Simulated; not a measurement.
# Cu2SN2, a composed functional: a self-consistent calculation at fixed positions

Program: an electronic-structure code (development build), plane waves with its own PAW datasets. The cell is a known structure type with other elements put in, at an estimated volume. It was generated, and needn't be a real material.

## Input

Lengths are in Å, energies in eV and positions fractional. Keys for the starting density, mixing and convergence are left out.

```yaml
crystal:
  lattice:
    - [1.7126809, 2.96644924, 0.0]
    - [-1.7126809, 2.96644924, 0.0]
    - [0.0, 0.0, 6.09248824]
  atoms:
    - { symbol: Cu, position: [0.6667, 0.6666, 0.2793] }
    - { symbol: Cu, position: [0.3333, 0.3334, 0.7207] }
    - { symbol: S, position: [0.0, 0.0, 0.0] }
    - { symbol: "N", position: [0.6667, 0.6666, 0.6287] }
    - { symbol: "N", position: [0.3333, 0.3334, 0.3713] }
kpoints:
  mp_grid: { grid: [6, 6, 3], shift: [0.0, 0.0, 0.5] }
magnetization:
  spin_polarized: false
scf:
  occupations: { method: fermi_dirac, width: 0.023 }
  lower_state_search: "off"
hamiltonian:
  pseudopotentials: { kind: paw }
  xc: { exchange: rpbe, correlation: lyp }
basis:
  ecutwfc: 420
```

## Result

- Free energy: -14934.1524 eV per cell, -2986.8305 eV per atom (its zero depends on the PAW datasets)
- Energy extrapolated to zero smearing: -14934.1483 eV per cell
- Valence electrons: 54
- k-points at the start of the run: 34
- Spin: not polarised

Electrons near each atom are the smooth valence density's integral over a sphere (radii in Å: Cu 1.40, S 1.32, N 1.02). The spheres may overlap, only waves up to 11 Å⁻¹ are summed, and the values aren't ionic charges.

| Atom | Electrons |
|---|---|
| Cu 1 | 18.70 |
| Cu 2 | 18.70 |
| S 3 | 5.19 |
| N 4 | 4.57 |
| N 5 | 4.57 |

Long-wave Fourier components of the smooth valence density, as its integral over the cell times exp(-iG·r), in electrons:

| h k l | d, Å | Re | Im |
|---|---|---|---|
| 0 0 1 | 6.093 | -7.81 | 0.00 |
| 0 0 2 | 3.046 | -24.8 | 0.00 |
| 0 1 0 | 2.966 | -15.2 | 0.00 |
| 1 0 0 | 2.966 | -15.1 | 0.00 |
| 1 1 0 | 2.966 | -15.1 | 0.00 |
| 0 1 1 | 2.667 | 26.1 | 0.00 |
| 0 1 -1 | 2.667 | -12.9 | 0.00 |
| 1 1 1 | 2.667 | -12.9 | 0.00 |
| 1 1 -1 | 2.667 | 26.1 | 0.00 |
| 1 0 1 | 2.667 | 26.1 | 0.00 |
| 1 0 -1 | 2.667 | -12.9 | 0.00 |
| 0 1 2 | 2.125 | 8.65 | 0.00 |
| 0 1 -2 | 2.125 | 15.9 | 0.00 |
| 1 0 2 | 2.125 | 8.64 | 0.00 |

This state isn't known to be the ground state.
